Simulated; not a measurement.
# Si2Al2Sr3, HSE06: a self-consistent calculation at fixed positions

Program: an electronic-structure code (development build), plane waves with its own PAW datasets. The cell is strained, with displaced atoms. It was generated, and needn't be a real material.

## Input

Lengths are in Å, energies in eV and positions fractional. Keys for the starting density, mixing and convergence are left out.

```yaml
crystal:
  lattice:
    - [0.098332, 0.110268, 4.933693]
    - [3.957991, -0.077794, 0.082945]
    - [1.748332, 9.168863, -2.208369]
  atoms:
    - { symbol: Si, position: [0.387232, 0.676707, 0.714473] }
    - { symbol: Si, position: [0.689023, 0.31641, 0.27638] }
    - { symbol: Al, position: [0.459036, 0.082621, 0.879522] }
    - { symbol: Al, position: [0.538696, 0.942661, 0.114083] }
    - { symbol: Sr, position: [0.014302, 0.523903, 0.988981] }
    - { symbol: Sr, position: [0.148625, 0.81075, 0.39653] }
    - { symbol: Sr, position: [0.810356, 0.186345, 0.607881] }
kpoints:
  mp_grid: { grid: [2, 3, 1], shift: [0, 0, 0] }
magnetization:
  spin_polarized: false
scf:
  occupations: { method: fermi_dirac }
hamiltonian:
  pseudopotentials: { kind: paw }
  xc: hse06
basis:
  ecutwfc: 420
```

## Result

The hybrid ran on the mesh above. Its free energy and density were then corrected to a 4×5×2 mesh, by adding the change that a PBE run showed between the two meshes.

- Free energy: -12989.6154 eV per cell, -1855.6593 eV per atom (its zero depends on the PAW datasets)
- Valence electrons: 44
- k-points at the start of the run: 4
- Spin: not polarised

Electrons near each atom are the smooth valence density's integral over a sphere (radii in Å: Si 1.40, Al 1.40, Sr 1.40). The spheres may overlap, only waves up to 11 Å⁻¹ are summed, and the values aren't ionic charges.

| Atom | Electrons |
|---|---|
| Si 1 | 3.34 |
| Si 2 | 3.34 |
| Al 3 | 2.38 |
| Al 4 | 2.35 |
| Sr 5 | 8.06 |
| Sr 6 | 8.10 |
| Sr 7 | 8.08 |

Long-wave Fourier components of the smooth valence density, as its integral over the cell times exp(-iG·r), in electrons:

| h k l | d, Å | Re | Im |
|---|---|---|---|
| 0 0 1 | 9.250 | -2.71 | 0.85 |
| 1 0 0 | 4.817 | 7.54 | 0.97 |
| 1 0 -1 | 4.706 | 2.74 | 0.21 |
| 0 0 2 | 4.625 | 5.70 | 0.61 |
| 1 0 1 | 3.940 | -2.66 | -2.25 |
| 0 1 0 | 3.898 | -0.90 | 0.72 |
| 0 1 1 | 3.834 | -3.70 | 0.15 |
| 1 0 -2 | 3.764 | -0.43 | -3.56 |
| 0 1 -1 | 3.391 | -10.4 | 0.82 |
| 0 1 2 | 3.268 | -10.3 | 0.38 |
| 1 1 0 | 3.149 | 6.11 | 2.02 |
| 0 0 3 | 3.083 | 9.61 | 0.94 |
| 1 0 2 | 3.028 | 14.2 | 1.05 |
| 1 -1 -1 | 3.022 | 5.30 | 0.53 |

This state isn't known to be the ground state.
